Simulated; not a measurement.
# Te4K4Mn2, a composed functional: a self-consistent calculation at fixed positions

Program: an electronic-structure code (development build), plane waves with its own PAW datasets. The cell is a slab in vacuum. It was generated, and needn't be a real material.

## Input

Lengths are in Å, energies in eV and positions fractional. Keys for the starting density, mixing and convergence are left out.

```yaml
crystal:
  lattice:
    - [6.81273, 0.0, 0.0]
    - [-3.413759, 7.749834, 0.0]
    - [0.0, 0.0, 22.57233605]
  atoms:
    - { symbol: Te, position: [0.082933, 0.190147, 0.37656714] }
    - { symbol: Te, position: [0.770537, 0.582473, 0.47756805] }
    - { symbol: Te, position: [0.169923, 0.401046, 0.60096608] }
    - { symbol: Te, position: [0.455255, 0.944996, 0.54267825] }
    - { symbol: K, position: [0.628493, 0.282029, 0.62343286] }
    - { symbol: K, position: [0.016685, 0.024346, 0.51590631] }
    - { symbol: K, position: [0.590481, 0.181434, 0.4292947] }
    - { symbol: K, position: [0.293568, 0.553721, 0.44143356] }
    - { symbol: Mn, position: [0.098148, 0.641351, 0.5801786] }
    - { symbol: Mn, position: [0.550735, 0.630546, 0.58518236] }
kpoints:
  mp_grid: { grid: [3, 3, 1], shift: [0.0, 0.5, 0.0] }
magnetization:
  spin_polarized: false
scf:
  occupations: { method: methfessel_paxton, width: 0.0103 }
  lower_state_search: "off"
hamiltonian:
  pseudopotentials: { kind: paw }
  xc: { exchange: pbe, correlation: pbe }
efield:
  axis: 3
  dipole_correction: true
  amplitude: 0.01
basis:
  ecutwfc: 420
```

## Result

- Free energy: -41866.4541 eV per cell, -4186.6454 eV per atom (its zero depends on the PAW datasets)
- Energy extrapolated to zero smearing: -41866.4537 eV per cell
- Valence electrons: 130
- k-points at the start of the run: 5
- Spin: not polarised

Electrons near each atom are the smooth valence density's integral over a sphere (radii in Å: Te 1.40, K 1.40, Mn 1.40). The spheres may overlap, only waves up to 11 Å⁻¹ are summed, and the values aren't ionic charges.

| Atom | Electrons |
|---|---|
| Te 1 | 14.05 |
| Te 2 | 14.04 |
| Te 3 | 14.27 |
| Te 4 | 14.12 |
| K 5 | 7.84 |
| K 6 | 7.85 |
| K 7 | 7.85 |
| K 8 | 7.85 |
| Mn 9 | 14.19 |
| Mn 10 | 13.98 |

Long-wave Fourier components of the smooth valence density, as its integral over the cell times exp(-iG·r), in electrons:

| h k l | d, Å | Re | Im |
|---|---|---|---|
| 0 0 1 | 22.572 | -112 | 15.0 |
| 0 0 2 | 11.286 | 67.6 | -25.8 |
| 0 1 0 | 7.750 | -21.8 | -2.44 |
| 0 0 3 | 7.524 | -16.6 | 29.0 |
| 0 1 1 | 7.330 | 6.15 | -16.5 |
| 0 1 -1 | 7.330 | 30.3 | 10.7 |
| 0 1 2 | 6.389 | 11.1 | 33.8 |
| 0 1 -2 | 6.389 | -28.4 | -4.46 |
| 1 -1 0 | 6.239 | -0.63 | 11.2 |
| 1 0 0 | 6.235 | -0.41 | -11.5 |
| 1 -1 1 | 6.014 | 1.42 | -17.9 |
| 1 -1 -1 | 6.014 | 2.38 | 3.62 |
| 1 0 1 | 6.010 | 4.60 | -0.96 |
| 1 0 -1 | 6.010 | -0.19 | 17.0 |

This state isn't known to be the ground state.
